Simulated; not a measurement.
# Na4CdAs2, r2SCAN: a self-consistent calculation at fixed positions

Program: an electronic-structure code (development build), plane waves with its own PAW datasets. The cell is a known structure type with other elements put in, then strained and with its atoms displaced. It was generated, and needn't be a real material.

## Input

Lengths are in Å, energies in eV and positions fractional. Keys for the starting density, mixing and convergence are left out.

```yaml
crystal:
  lattice:
    - [5.093335, 0.005547, 0.035155]
    - [-2.541863, 4.450883, 0.049549]
    - [-2.489023, 1.605344, 8.220274]
  atoms:
    - { symbol: Na, position: [0.211022, 0.797587, 0.646746] }
    - { symbol: Na, position: [0.796371, 0.153168, 0.366325] }
    - { symbol: Na, position: [0.424504, 0.664617, 0.170894] }
    - { symbol: Na, position: [0.603149, 0.379863, 0.839016] }
    - { symbol: Cd, position: [0.976439, 0.978693, 0.010419] }
    - { symbol: As, position: [0.077685, 0.91189, 0.275503] }
    - { symbol: As, position: [0.962874, 0.123268, 0.742569] }
kpoints:
  mp_grid: { grid: [4, 4, 3], shift: [0.5, 0.5, 0.5] }
magnetization:
  spin_polarized: false
scf:
  occupations: { method: fermi_dirac, width: 0.0249 }
  lower_state_search: "off"
hamiltonian:
  pseudopotentials: { kind: paw }
  xc: r2scan
basis:
  ecutwfc: 500
```

## Result

- Free energy: -23953.8961 eV per cell, -3421.9852 eV per atom (its zero depends on the PAW datasets)
- Energy extrapolated to zero smearing: -23953.8961 eV per cell
- Valence electrons: 86
- k-points at the start of the run: 24
- Spin: not polarised

Electrons near each atom are the smooth valence density's integral over a sphere (radii in Å: Na 1.40, Cd 1.40, As 1.40). The spheres may overlap, only waves up to 11 Å⁻¹ are summed, and the values aren't ionic charges.

| Atom | Electrons |
|---|---|
| Na 1 | 8.25 |
| Na 2 | 8.28 |
| Na 3 | 8.27 |
| Na 4 | 8.27 |
| Cd 5 | 19.30 |
| As 6 | 14.37 |
| As 7 | 14.31 |

Long-wave Fourier components of the smooth valence density, as its integral over the cell times exp(-iG·r), in electrons:

| h k l | d, Å | Re | Im |
|---|---|---|---|
| 0 0 1 | 8.212 | 13.5 | -0.88 |
| 1 0 0 | 4.375 | 30.5 | 0.48 |
| 0 1 0 | 4.358 | 32.7 | 2.34 |
| 1 -1 -1 | 4.350 | 23.5 | 1.16 |
| 0 1 1 | 4.228 | 19.7 | -3.61 |
| 1 -1 0 | 4.154 | 19.3 | 2.06 |
| 1 0 -1 | 4.129 | 8.68 | 2.66 |
| 0 0 2 | 4.106 | -18.0 | 1.32 |
| 1 0 1 | 3.640 | 0.63 | 4.04 |
| 1 -1 -2 | 3.595 | -2.43 | -1.92 |
| 0 1 -1 | 3.558 | -9.17 | 6.43 |
| 0 1 2 | 3.354 | 19.8 | 2.42 |
| 1 -1 1 | 3.284 | 20.8 | -1.99 |
| 1 0 -2 | 3.249 | 16.9 | 4.62 |

This state isn't known to be the ground state.
